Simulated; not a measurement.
# Al6Ni4Gd2, BLYP: a self-consistent calculation at fixed positions

Program: an electronic-structure code (development build), plane waves with its own PAW datasets. The cell is a known structure type with other elements put in, at an estimated volume. It was generated, and needn't be a real material.

## Input

Lengths are in Å, energies in eV and positions fractional. Keys for the starting density, mixing and convergence are left out.

```yaml
crystal:
  lattice:
    - [5.11041612, 3.93541743, 0.0]
    - [5.11041612, -3.93541743, 0.0]
    - [0.0, 0.0, -5.16155563]
  atoms:
    - { symbol: Al, position: [0.4758, 0.9178, 0.75] }
    - { symbol: Al, position: [0.5242, 0.0822, 0.25] }
    - { symbol: Al, position: [0.9178, 0.4758, 0.25] }
    - { symbol: Al, position: [0.0822, 0.5242, 0.75] }
    - { symbol: Ni, position: [0.2003, 0.2003, 0.0] }
    - { symbol: Ni, position: [0.7997, 0.7997, 0.5] }
    - { symbol: Ni, position: [0.7997, 0.7997, 0.0] }
    - { symbol: Ni, position: [0.2003, 0.2003, 0.5] }
    - { symbol: Al, position: [0.0601, 0.9399, 0.75] }
    - { symbol: Al, position: [0.9399, 0.0601, 0.25] }
    - { symbol: Gd, position: [0.6538, 0.3462, 0.75] }
    - { symbol: Gd, position: [0.3462, 0.6538, 0.25] }
kpoints:
  mp_grid: { grid: [3, 3, 4], shift: [0.5, 0.5, 0.5] }
magnetization:
  spin_polarized: false
scf:
  occupations: { method: fermi_dirac }
  lower_state_search: "off"
hamiltonian:
  pseudopotentials: { kind: paw }
  xc: blyp
basis:
  ecutwfc: 420
```

## Result

- Free energy: -45337.5085 eV per cell, -3778.1257 eV per atom (its zero depends on the PAW datasets)
- Energy extrapolated to zero smearing: -45336.9288 eV per cell
- Valence electrons: 126
- k-points at the start of the run: 8
- Spin: not polarised

Electrons near each atom are the smooth valence density's integral over a sphere (radii in Å: Al 1.40, Ni 1.38, Gd 1.40). The spheres may overlap, only waves up to 11 Å⁻¹ are summed, and the values aren't ionic charges.

| Atom | Electrons |
|---|---|
| Al 1 | 2.32 |
| Al 2 | 2.32 |
| Al 3 | 2.32 |
| Al 4 | 2.32 |
| Ni 5 | 17.92 |
| Ni 6 | 17.92 |
| Ni 7 | 17.92 |
| Ni 8 | 17.92 |
| Al 9 | 2.43 |
| Al 10 | 2.43 |
| Gd 11 | 15.80 |
| Gd 12 | 15.80 |

Long-wave Fourier components of the smooth valence density, as its integral over the cell times exp(-iG·r), in electrons:

| h k l | d, Å | Re | Im |
|---|---|---|---|
| 0 1 0 | 6.236 | 6.48 | 0.00 |
| 1 0 0 | 6.236 | 6.48 | 0.00 |
| 1 1 0 | 5.110 | -25.9 | 0.00 |
| 0 1 1 | 3.976 | 18.6 | 0.00 |
| 0 1 -1 | 3.976 | -18.6 | 0.00 |
| 1 0 1 | 3.976 | -18.6 | 0.00 |
| 1 0 -1 | 3.976 | 18.6 | 0.00 |
| 1 -1 0 | 3.935 | 49.1 | 0.00 |
| 1 -1 1 | 3.130 | 20.3 | 0.00 |
| 1 -1 -1 | 3.130 | -20.3 | 0.00 |
| 1 2 0 | 3.127 | -55.6 | 0.00 |
| 2 1 0 | 3.127 | -55.6 | 0.00 |
| 0 2 0 | 3.118 | -50.2 | 0.00 |
| 2 0 0 | 3.118 | -50.2 | 0.00 |

A later search on this cell and these settings reached a state 13 meV per atom lower, so the state above isn't the ground state.
